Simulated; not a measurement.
# SeCuBe4, PBEsol: a self-consistent calculation at fixed positions

Program: an electronic-structure code (development build), plane waves with its own PAW datasets. The cell is a crystal's, with a point defect. It was generated, and needn't be a real material.

## Input

Lengths are in Å, energies in eV and positions fractional. Keys for the starting density, mixing and convergence are left out.

```yaml
crystal:
  lattice:
    - [-0.045066, 3.184201, 3.181902]
    - [3.123649, -0.012405, 3.14924]
    - [3.146306, 3.174197, -0.035062]
  atoms:
    - { symbol: Se, position: [0.998298, 0.002893, 0.986847] }
    - { symbol: Cu, position: [0.234798, 0.253715, 0.296327] }
    - { symbol: Be, position: [0.591411, 0.614302, 0.650546] }
    - { symbol: Be, position: [0.098017, 0.668691, 0.647576] }
    - { symbol: Be, position: [0.678347, 0.624203, 0.02894] }
    - { symbol: Be, position: [0.604108, 0.097569, 0.649944] }
kpoints:
  mp_grid: { grid: [5, 5, 5], shift: [0.5, 0.0, 0.5] }
magnetization:
  spin_polarized: false
scf:
  occupations: { method: fermi_dirac }
  lower_state_search: "off"
hamiltonian:
  pseudopotentials: { kind: paw }
  xc: pbesol
basis:
  ecutwfc: 420
```

## Result

- Free energy: -12371.0890 eV per cell, -2061.8482 eV per atom (its zero depends on the PAW datasets)
- Energy extrapolated to zero smearing: -12371.0589 eV per cell
- Valence electrons: 43
- k-points at the start of the run: 63
- Spin: not polarised

Electrons near each atom are the smooth valence density's integral over a sphere (radii in Å: Se 1.40, Cu 1.40, Be 1.31). The spheres may overlap, only waves up to 11 Å⁻¹ are summed, and the values aren't ionic charges.

| Atom | Electrons |
|---|---|
| Se 1 | 15.12 |
| Cu 2 | 18.63 |
| Be 3 | 2.19 |
| Be 4 | 2.27 |
| Be 5 | 2.31 |
| Be 6 | 2.19 |

Long-wave Fourier components of the smooth valence density, as its integral over the cell times exp(-iG·r), in electrons:

| h k l | d, Å | Re | Im |
|---|---|---|---|
| 1 0 0 | 3.700 | 12.5 | -14.2 |
| 0 0 1 | 3.685 | 6.85 | -12.0 |
| 0 1 0 | 3.650 | 10.7 | -14.4 |
| 1 1 1 | 3.631 | 14.2 | 14.9 |
| 1 0 1 | 3.185 | -3.73 | 3.93 |
| 1 1 0 | 3.183 | -3.91 | -1.12 |
| 0 1 1 | 3.157 | -3.86 | 5.24 |
| 1 0 -1 | 2.266 | 20.5 | 4.31 |
| 0 1 -1 | 2.252 | 20.8 | 2.52 |
| 2 1 1 | 2.250 | 21.0 | -0.79 |
| 1 -1 0 | 2.250 | 21.1 | 1.63 |
| 1 1 2 | 2.234 | 19.5 | -4.90 |
| 1 2 1 | 2.218 | 20.6 | -2.58 |
| 2 1 0 | 1.930 | 5.63 | 10.8 |

This state isn't known to be the ground state.
